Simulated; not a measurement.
# CeRh3B, HSE06: a self-consistent calculation at fixed positions

Program: an electronic-structure code (development build), plane waves with its own PAW datasets. The cell is a known structure type with other elements put in, at an estimated volume. It was generated, and needn't be a real material.

## Input

Lengths are in Å, energies in eV and positions fractional. Keys for the starting density, mixing and convergence are left out.

```yaml
crystal:
  lattice:
    - [4.286854, 0.0, 0.0]
    - [0.0, 4.286854, 0.0]
    - [0.0, 0.0, 4.286854]
  atoms:
    - { symbol: Ce, position: [0.0, 0.0, 0.0], spin: 1.0 }
    - { symbol: Rh, position: [0.0, 0.5, 0.5], spin: -1.0 }
    - { symbol: Rh, position: [0.5, 0.0, 0.5], spin: 1.0 }
    - { symbol: Rh, position: [0.5, 0.5, 0.0], spin: -1.0 }
    - { symbol: B, position: [0.5, 0.5, 0.5], spin: 0.0 }
kpoints:
  mp_grid: { grid: [4, 4, 4], shift: [0, 0, 0] }
magnetization:
  spin_polarized: true
scf:
  occupations: { method: cold, width: 0.0126 }
hamiltonian:
  pseudopotentials: { kind: paw }
  xc: hse06
basis:
  ecutwfc: 420
```

## Result

- Free energy: -25953.5330 eV per cell, -5190.7066 eV per atom (its zero depends on the PAW datasets)
- Energy extrapolated to zero smearing: -25953.5330 eV per cell
- Valence electrons: 66
- k-points at the start of the run: 18
- Spin: collinear
- Total spin moment of the cell: about 0.2 μB

Electrons near each atom are the smooth valence density's integral over a sphere (radii in Å: Ce 1.40, Rh 1.40, B 1.15). The spheres may overlap, only waves up to 11 Å⁻¹ are summed, and the values aren't ionic charges. The spin moments are the program's own, from other spheres that don't overlap.

| Atom | Electrons | Spin moment, μB |
|---|---|---|
| Ce 1 | 9.37 | 1.03 |
| Rh 2 | 16.41 | -0.37 |
| Rh 3 | 16.42 | -0.34 |
| Rh 4 | 16.41 | -0.35 |
| B 5 | 3.17 | 0.06 |

Long-wave Fourier components of the smooth valence density, as its integral over the cell times exp(-iG·r), in electrons:

| h k l | d, Å | Re | Im |
|---|---|---|---|
| 0 0 1 | 4.287 | -8.19 | 0.00 |
| 0 1 0 | 4.287 | -8.19 | 0.00 |
| 1 0 0 | 4.287 | -8.19 | 0.00 |
| 0 1 1 | 3.031 | -4.88 | 0.00 |
| 0 1 -1 | 3.031 | -4.88 | 0.00 |
| 1 0 1 | 3.031 | -4.87 | 0.00 |
| 1 0 -1 | 3.031 | -4.87 | 0.00 |
| 1 1 0 | 3.031 | -4.89 | 0.00 |
| 1 -1 0 | 3.031 | -4.89 | 0.00 |
| 1 1 1 | 2.475 | 28.7 | 0.00 |
| 1 1 -1 | 2.475 | 28.7 | 0.00 |
| 1 -1 1 | 2.475 | 28.7 | 0.00 |
| 1 -1 -1 | 2.475 | 28.7 | 0.00 |
| 0 0 2 | 2.143 | 24.7 | 0.00 |

This state isn't known to be the ground state. A hybrid can settle in a wrong state on a partly filled d or f shell, so these values are doubtful.
